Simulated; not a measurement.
# Ge2Yb2Ni2, a composed functional: a self-consistent calculation at fixed positions

Program: an electronic-structure code (development build), plane waves with its own PAW datasets. The cell is a known structure type with other elements put in, at an estimated volume. It was generated, and needn't be a real material.

## Input

Lengths are in Å, energies in eV and positions fractional. Keys for the starting density, mixing and convergence are left out.

```yaml
crystal:
  lattice:
    - [3.936217, 0.0, 0.0]
    - [0.0, 3.936217, 0.0]
    - [0.0, 0.0, 6.451023]
  atoms:
    - { symbol: Ge, position: [0.0, 0.5, 0.81] }
    - { symbol: Ge, position: [0.5, 0.0, 0.19] }
    - { symbol: Yb, position: [0.0, 0.5, 0.31] }
    - { symbol: Yb, position: [0.5, 0.0, 0.69] }
    - { symbol: Ni, position: [0.0, 0.0, 0.0] }
    - { symbol: Ni, position: [0.5, 0.5, 0.0] }
kpoints:
  mp_grid: { grid: [5, 5, 3], shift: [0.0, 0.0, 0.5] }
magnetization:
  spin_polarized: false
scf:
  occupations: { method: fermi_dirac }
  lower_state_search: "off"
hamiltonian:
  pseudopotentials: { kind: paw }
  xc:
    exchange: { pbe: { weight: 1.0, kappa: 1.216, mu: 0.2087 } }
    correlation: lyp
basis:
  ecutwfc: 420
```

## Result

- Free energy: -47821.3223 eV per cell, -7970.2204 eV per atom (its zero depends on the PAW datasets)
- Energy extrapolated to zero smearing: -47821.1847 eV per cell
- Valence electrons: 112
- k-points at the start of the run: 12
- Spin: not polarised

Electrons near each atom are the smooth valence density's integral over a sphere (radii in Å: Ge 1.40, Yb 1.40, Ni 1.38). The spheres may overlap, only waves up to 11 Å⁻¹ are summed, and the values aren't ionic charges.

| Atom | Electrons |
|---|---|
| Ge 1 | 13.52 |
| Ge 2 | 13.52 |
| Yb 3 | 22.19 |
| Yb 4 | 22.19 |
| Ni 5 | 18.16 |
| Ni 6 | 18.16 |

Long-wave Fourier components of the smooth valence density, as the integral over the cell of the density times exp(-iG·r), in electrons:

| h k l | d, Å | Re | Im |
|---|---|---|---|
| 0 0 1 | 6.451 | 27.1 | 0.00 |
| 0 1 1 | 3.360 | 0.00 | 13.3 |
| 0 1 -1 | 3.360 | 0.00 | -13.3 |
| 1 0 1 | 3.360 | 0.00 | -13.3 |
| 1 0 -1 | 3.360 | 0.00 | 13.3 |
| 0 0 2 | 3.225 | -11.8 | 0.00 |
| 1 1 0 | 2.783 | -23.6 | 0.00 |
| 1 -1 0 | 2.783 | -23.6 | 0.00 |
| 1 1 1 | 2.556 | 29.5 | 0.00 |
| 1 1 -1 | 2.556 | 29.5 | 0.00 |
| 1 -1 1 | 2.556 | 29.5 | 0.00 |
| 1 -1 -1 | 2.556 | 29.5 | 0.00 |
| 0 1 2 | 2.495 | 0.00 | -31.6 |
| 0 1 -2 | 2.495 | 0.00 | 31.6 |

This state isn't known to be the ground state. Spin polarisation was switched off, and a magnetic state may lie much lower.
